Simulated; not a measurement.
# F6TiRb2K, a composed functional: a self-consistent calculation at fixed positions

Program: an electronic-structure code (development build), plane waves with its own PAW datasets. The cell is strained, with displaced atoms. It was generated, and needn't be a real material.

## Input

Lengths are in Å, energies in eV and positions fractional. Keys for the starting density, mixing and convergence are left out.

```yaml
crystal:
  lattice:
    - [0.000264, 4.435799, 4.448524]
    - [4.439929, 0.003105, 4.445683]
    - [4.445137, 4.438167, -0.002104]
  atoms:
    - { symbol: F, position: [0.801748, 0.231966, 0.207763] }
    - { symbol: F, position: [0.174598, 0.77994, 0.269964] }
    - { symbol: F, position: [0.224608, 0.792218, 0.778156] }
    - { symbol: F, position: [0.785102, 0.209713, 0.777192] }
    - { symbol: F, position: [0.227822, 0.197599, 0.786713] }
    - { symbol: F, position: [0.779843, 0.813409, 0.198292] }
    - { symbol: Ti, position: [0.978709, 0.002938, 0.991142] }
    - { symbol: Rb, position: [0.20483, 0.288156, 0.242524] }
    - { symbol: Rb, position: [0.745986, 0.742771, 0.73139] }
    - { symbol: K, position: [0.512559, 0.531243, 0.469057] }
kpoints:
  mp_grid: { grid: [2, 2, 2], shift: [0, 0, 0] }
magnetization:
  spin_polarized: false
scf:
  occupations: { method: fermi_dirac, width: 0.1482 }
hamiltonian:
  pseudopotentials: { kind: paw }
  xc: { preset: r2scan0, exx: 0.235 }
basis:
  ecutwfc: 500
```

## Result

The hybrid ran on the mesh above. Its free energy and density were then corrected to a 4×4×4 mesh, by adding the change that an r2SCAN run showed between the two meshes.

- Free energy: -15471.2827 eV per cell, -1547.1283 eV per atom (its zero depends on the PAW datasets)
- Valence electrons: 81
- k-points at the start of the run: 8
- Spin: not polarised

Electrons near each atom are the smooth valence density's integral over a sphere (radii in Å: F 0.96, Ti 1.40, Rb 1.40, K 1.40). The spheres may overlap, only waves up to 11 Å⁻¹ are summed, and the values aren't ionic charges.

| Atom | Electrons |
|---|---|
| F 1 | 6.78 |
| F 2 | 6.76 |
| F 3 | 6.80 |
| F 4 | 6.83 |
| F 5 | 6.77 |
| F 6 | 6.87 |
| Ti 7 | 12.43 |
| Rb 8 | 7.45 |
| Rb 9 | 7.45 |
| K 10 | 7.92 |

Long-wave Fourier components of the smooth valence density, as the integral over the cell of the density times exp(-iG·r), in electrons:

| h k l | d, Å | Re | Im |
|---|---|---|---|
| 0 0 1 | 5.133 | 8.93 | -0.61 |
| 1 1 1 | 5.130 | 10.4 | 1.82 |
| 1 0 0 | 5.129 | 13.9 | 2.21 |
| 0 1 0 | 5.125 | 10.8 | 1.08 |
| 1 1 0 | 4.448 | 17.6 | -0.82 |
| 0 1 1 | 4.442 | 17.3 | -0.43 |
| 1 0 1 | 4.435 | 17.4 | -0.34 |
| 1 0 -1 | 3.145 | 11.3 | 4.80 |
| 1 2 1 | 3.142 | 12.6 | 3.01 |
| 2 1 1 | 3.141 | 11.6 | 0.68 |
| 1 1 2 | 3.141 | 10.8 | 6.89 |
| 0 1 -1 | 3.140 | 12.2 | -6.78 |
| 1 -1 0 | 3.137 | 11.9 | 3.12 |
| 1 1 -1 | 2.682 | -3.04 | 2.39 |

This state isn't known to be the ground state.
